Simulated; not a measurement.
# BaAg2S2, a composed functional: a self-consistent calculation at fixed positions

Program: an electronic-structure code (development build), plane waves with its own PAW datasets. The cell matches entry 1509711 of the Crystallography Open Database, at 1.049 times its volume per atom.

## Input

Lengths are in Å, energies in eV and positions fractional. Keys for the starting density, mixing and convergence are left out.

```yaml
crystal:
  lattice:
    - [4.456319, 0.0, 0.0]
    - [-2.22816, 3.859288, 0.0]
    - [0.0, 0.0, 7.309339]
  atoms:
    - { symbol: Ba, position: [0.0, 0.0, 0.0] }
    - { symbol: Ag, position: [0.3333, 0.6667, 0.6225] }
    - { symbol: Ag, position: [0.6667, 0.3333, 0.3775] }
    - { symbol: S, position: [0.3333, 0.6667, 0.2529] }
    - { symbol: S, position: [0.6667, 0.3333, 0.7471] }
kpoints:
  mp_grid: { grid: [3, 3, 2], shift: [0, 0, 0] }
magnetization:
  spin_polarized: false
scf:
  occupations: { method: methfessel_paxton, width: 0.0879 }
hamiltonian:
  pseudopotentials: { kind: paw }
  xc: { preset: r2scan0, exx: 0.091 }
basis:
  ecutwfc: 500
```

## Result

The hybrid ran on the mesh above. Its free energy and density were then corrected to a 5×5×3 mesh, by adding the change that an r2SCAN run showed between the two meshes.

- Free energy: -22988.7970 eV per cell, -4597.7594 eV per atom (its zero depends on the PAW datasets)
- Valence electrons: 60
- k-points at the start of the run: 8
- Spin: not polarised

Electrons near each atom are the smooth valence density's integral over a sphere (radii in Å: Ba 1.40, Ag 1.40, S 1.32). The spheres may overlap, only waves up to 11 Å⁻¹ are summed, and the values aren't ionic charges.

| Atom | Electrons |
|---|---|
| Ba 1 | 7.35 |
| Ag 2 | 17.95 |
| Ag 3 | 17.95 |
| S 4 | 5.32 |
| S 5 | 5.32 |

Long-wave Fourier components of the smooth valence density, as its integral over the cell times exp(-iG·r), in electrons:

| h k l | d, Å | Re | Im |
|---|---|---|---|
| 0 0 1 | 7.309 | -17.5 | 0.00 |
| 1 0 0 | 3.859 | -13.4 | 0.00 |
| 0 1 0 | 3.859 | -13.4 | 0.00 |
| 1 -1 0 | 3.859 | -13.5 | 0.00 |
| 0 0 2 | 3.655 | -1.58 | 0.00 |
| 1 0 1 | 3.413 | 25.1 | 0.00 |
| 1 0 -1 | 3.413 | 3.15 | 0.00 |
| 0 1 1 | 3.413 | 3.15 | 0.00 |
| 0 1 -1 | 3.413 | 25.1 | 0.00 |
| 1 -1 1 | 3.413 | 3.17 | 0.00 |
| 1 -1 -1 | 3.413 | 25.1 | 0.00 |
| 0 1 2 | 2.654 | 24.3 | 0.00 |
| 0 1 -2 | 2.654 | -15.5 | 0.00 |
| 1 0 2 | 2.654 | -15.5 | 0.00 |

This state isn't known to be the ground state.
